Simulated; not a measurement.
# Hf4W8, a composed functional: a self-consistent calculation at fixed positions

Program: an electronic-structure code (development build), plane waves with its own PAW datasets. The cell is strained, with displaced atoms. It was generated, and needn't be a real material.

## Input

Lengths are in Å, energies in eV and positions fractional. Keys for the starting density, mixing and convergence are left out.

```yaml
crystal:
  lattice:
    - [-3.740625, 7.508476, 3.761726]
    - [3.747412, 0.004743, 3.759028]
    - [3.752221, 3.760069, -6.6e-05]
  atoms:
    - { symbol: Hf, position: [0.985304, 0.983579, 0.016072] }
    - { symbol: Hf, position: [0.497023, 0.51162, 0.008227] }
    - { symbol: Hf, position: [0.115013, 0.354108, 0.235878] }
    - { symbol: Hf, position: [0.607223, 0.858934, 0.276712] }
    - { symbol: W, position: [0.318992, 0.938978, 0.616042] }
    - { symbol: W, position: [0.80899, 0.430013, 0.627419] }
    - { symbol: W, position: [0.064479, 0.681343, 0.622385] }
    - { symbol: W, position: [0.557898, 0.17788, 0.626086] }
    - { symbol: W, position: [0.317522, 0.924353, 0.137925] }
    - { symbol: W, position: [0.802813, 0.437484, 0.1265] }
    - { symbol: W, position: [0.305591, 0.44262, 0.636746] }
    - { symbol: W, position: [0.805019, 0.926943, 0.615231] }
kpoints:
  mp_grid: { grid: [2, 4, 4], shift: [0.0, 0.5, 0.5] }
magnetization:
  spin_polarized: false
scf:
  occupations: { method: fermi_dirac, width: 0.1036 }
  lower_state_search: "off"
hamiltonian:
  pseudopotentials: { kind: paw }
  xc: { exchange: rpw86, correlation: lyp }
basis:
  ecutwfc: 420
```

## Result

- Free energy: -146685.4654 eV per cell, -12223.7888 eV per atom (its zero depends on the PAW datasets)
- Energy extrapolated to zero smearing: -146685.3611 eV per cell
- Valence electrons: 216
- k-points at the start of the run: 16
- Spin: not polarised

Electrons near each atom are the smooth valence density's integral over a sphere (radii in Å: Hf 1.40, W 1.40). The spheres may overlap, only waves up to 11 Å⁻¹ are summed, and the values aren't ionic charges.

| Atom | Electrons |
|---|---|
| Hf 1 | 24.00 |
| Hf 2 | 24.07 |
| Hf 3 | 24.02 |
| Hf 4 | 24.09 |
| W 5 | 12.85 |
| W 6 | 12.78 |
| W 7 | 12.78 |
| W 8 | 12.86 |
| W 9 | 12.85 |
| W 10 | 12.80 |
| W 11 | 12.86 |
| W 12 | 12.82 |

Long-wave Fourier components of the smooth valence density, as its integral over the cell times exp(-iG·r), in electrons:

| h k l | d, Å | Re | Im |
|---|---|---|---|
| 1 0 0 | 8.667 | -2.97 | 1.17 |
| 1 0 1 | 4.532 | 3.44 | -2.02 |
| 0 1 0 | 4.531 | 0.12 | 4.66 |
| 0 1 1 | 4.525 | -4.73 | -4.25 |
| 0 0 1 | 4.339 | 10.8 | -17.3 |
| 1 1 1 | 4.338 | 8.01 | 11.1 |
| 2 0 0 | 4.333 | 19.4 | -9.46 |
| 1 -1 0 | 4.331 | 12.9 | 17.0 |
| 1 1 0 | 3.760 | -0.60 | -5.26 |
| 2 0 1 | 3.756 | 1.90 | -3.98 |
| 1 -1 -1 | 3.748 | 3.00 | 4.28 |
| 2 1 1 | 3.450 | -1.37 | 8.83 |
| 1 0 -1 | 3.446 | 3.94 | -0.87 |
| 2 -1 0 | 3.439 | 5.05 | -0.26 |

This state isn't known to be the ground state.
